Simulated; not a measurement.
# N3Ca3B, PBE: a self-consistent calculation at fixed positions

Program: an electronic-structure code (development build), plane waves with its own PAW datasets. The cell is strained, with displaced atoms. It was generated, and needn't be a real material.

## Input

Lengths are in Å, energies in eV and positions fractional. Keys for the starting density, mixing and convergence are left out.

```yaml
crystal:
  lattice:
    - [3.522693, -0.078056, -0.05176]
    - [-0.078056, 3.493488, 0.07856]
    - [-0.119777, 0.181795, 8.237317]
  atoms:
    - { symbol: "N", position: [0.00297, 0.005098, 0.335131] }
    - { symbol: "N", position: [0.992868, 0.997763, 0.662605] }
    - { symbol: Ca, position: [0.488905, 0.500861, 0.283173] }
    - { symbol: Ca, position: [0.497866, 0.505424, 0.7175] }
    - { symbol: "N", position: [0.519326, 0.509726, 0.996593] }
    - { symbol: Ca, position: [0.01696, 0.014053, 0.998854] }
    - { symbol: B, position: [0.98848, 0.000124, 0.490616] }
kpoints:
  mp_grid: { grid: [5, 5, 3], shift: [0.5, 0.0, 0.5] }
magnetization:
  spin_polarized: false
scf:
  occupations: { method: fermi_dirac, width: 0.0128 }
  lower_state_search: "off"
hamiltonian:
  pseudopotentials: { kind: paw }
  xc: pbe
basis:
  ecutwfc: 420
```

## Result

- Free energy: -6765.6365 eV per cell, -966.5195 eV per atom (its zero depends on the PAW datasets)
- Energy extrapolated to zero smearing: -6765.6365 eV per cell
- Valence electrons: 48
- k-points at the start of the run: 38
- Spin: not polarised

Electrons near each atom are the smooth valence density's integral over a sphere (radii in Å: N 1.02, Ca 1.40, B 1.15). The spheres may overlap, only waves up to 11 Å⁻¹ are summed, and the values aren't ionic charges.

| Atom | Electrons |
|---|---|
| N 1 | 5.19 |
| N 2 | 5.01 |
| Ca 3 | 8.63 |
| Ca 4 | 8.66 |
| N 5 | 4.76 |
| Ca 6 | 8.63 |
| B 7 | 4.42 |

Long-wave Fourier components of the smooth valence density, as the integral over the cell of the density times exp(-iG·r), in electrons:

| h k l | d, Å | Re | Im |
|---|---|---|---|
| 0 0 1 | 8.229 | 2.73 | 0.02 |
| 0 0 2 | 4.114 | -3.58 | 0.46 |
| 1 0 0 | 3.519 | -0.92 | -0.49 |
| 0 1 0 | 3.488 | -0.94 | -0.13 |
| 1 0 -1 | 3.268 | -0.17 | -0.02 |
| 0 1 1 | 3.263 | -1.04 | -0.48 |
| 1 0 1 | 3.204 | -1.20 | -0.42 |
| 0 1 -1 | 3.163 | -0.33 | -0.13 |
| 0 0 3 | 2.743 | 20.3 | 0.21 |
| 0 1 2 | 2.720 | 9.77 | -0.41 |
| 1 0 -2 | 2.712 | 9.26 | 0.23 |
| 1 0 2 | 2.638 | 9.62 | 0.27 |
| 0 1 -2 | 2.605 | 9.06 | -0.43 |
| 1 -1 0 | 2.533 | 24.4 | 0.52 |

This state isn't known to be the ground state.
